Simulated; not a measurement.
# Sn4F10O2, a composed functional: a self-consistent calculation at fixed positions

Program: an electronic-structure code (development build), plane waves with its own PAW datasets. The cell is strained, with displaced atoms. It was generated, and needn't be a real material.

## Input

Lengths are in Å, energies in eV and positions fractional. Keys for the starting density, mixing and convergence are left out.

```yaml
crystal:
  lattice:
    - [4.419472, 3.348416, 0.09481]
    - [4.395158, -3.314889, 0.070655]
    - [-0.971196, -3.361919, -7.555479]
  atoms:
    - { symbol: Sn, position: [0.688623, 0.028637, 0.664273] }
    - { symbol: Sn, position: [0.295255, 0.966455, 0.326987] }
    - { symbol: Sn, position: [0.991055, 0.505183, 0.49253] }
    - { symbol: Sn, position: [0.498044, 0.489015, 0.995026] }
    - { symbol: F, position: [0.777638, 0.2681, 0.507214] }
    - { symbol: F, position: [0.228301, 0.719384, 0.497238] }
    - { symbol: F, position: [0.155426, 0.381512, 0.760276] }
    - { symbol: F, position: [0.853351, 0.60246, 0.237826] }
    - { symbol: F, position: [0.083658, 0.877053, 0.794565] }
    - { symbol: F, position: [0.329169, 0.705742, 0.204219] }
    - { symbol: F, position: [0.909238, 0.112605, 0.203212] }
    - { symbol: F, position: [0.673862, 0.307107, 0.798752] }
    - { symbol: F, position: [0.661024, 0.795913, 0.851557] }
    - { symbol: F, position: [0.343493, 0.198672, 0.154507] }
    - { symbol: O, position: [0.707578, 0.789834, 0.503772] }
    - { symbol: O, position: [0.303175, 0.186332, 0.498832] }
kpoints:
  mp_grid: { grid: [4, 4, 3], shift: [0.0, 0.0, 0.0] }
magnetization:
  spin_polarized: false
scf:
  occupations: { method: gaussian, width: 0.1572 }
  lower_state_search: "off"
hamiltonian:
  pseudopotentials: { kind: paw }
  xc: { exchange: { slater: 0.52, b88: 0.48 }, correlation: lda }
basis:
  ecutwfc: 420
```

## Result

- Free energy: -33136.0911 eV per cell, -2071.0057 eV per atom (its zero depends on the PAW datasets)
- Energy extrapolated to zero smearing: -33136.0911 eV per cell
- Valence electrons: 138
- k-points at the start of the run: 26
- Spin: not polarised

Electrons near each atom are the smooth valence density's integral over a sphere (radii in Å: Sn 1.40, F 0.96, O 0.95). The spheres may overlap, only waves up to 11 Å⁻¹ are summed, and the values aren't ionic charges.

| Atom | Electrons |
|---|---|
| Sn 1 | 13.03 |
| Sn 2 | 13.20 |
| Sn 3 | 12.94 |
| Sn 4 | 11.84 |
| F 5 | 6.79 |
| F 6 | 6.79 |
| F 7 | 6.70 |
| F 8 | 6.73 |
| F 9 | 6.74 |
| F 10 | 6.76 |
| F 11 | 6.76 |
| F 12 | 6.71 |
| F 13 | 6.72 |
| F 14 | 6.74 |
| O 15 | 5.84 |
| O 16 | 5.83 |

Long-wave Fourier components of the smooth valence density, as its integral over the cell times exp(-iG·r), in electrons:

| h k l | d, Å | Re | Im |
|---|---|---|---|
| 0 0 1 | 7.524 | -20.3 | -0.35 |
| 1 0 -1 | 5.163 | 2.14 | 0.79 |
| 0 1 0 | 5.114 | 0.60 | 0.17 |
| 1 0 0 | 4.868 | -2.87 | 0.38 |
| 0 1 1 | 4.858 | -3.32 | -1.69 |
| 1 1 0 | 4.362 | -1.09 | -0.05 |
| 1 1 -1 | 4.035 | 40.1 | 0.95 |
| 1 0 -2 | 3.830 | -12.3 | 0.87 |
| 0 1 -1 | 3.795 | -12.6 | -0.45 |
| 0 0 2 | 3.762 | -5.02 | 0.49 |
| 1 1 1 | 3.557 | -2.58 | 0.50 |
| 0 1 2 | 3.496 | -33.0 | -2.57 |
| 1 0 1 | 3.487 | -33.5 | -1.60 |
| 1 -1 -1 | 3.332 | 41.3 | -1.35 |

This state isn't known to be the ground state.
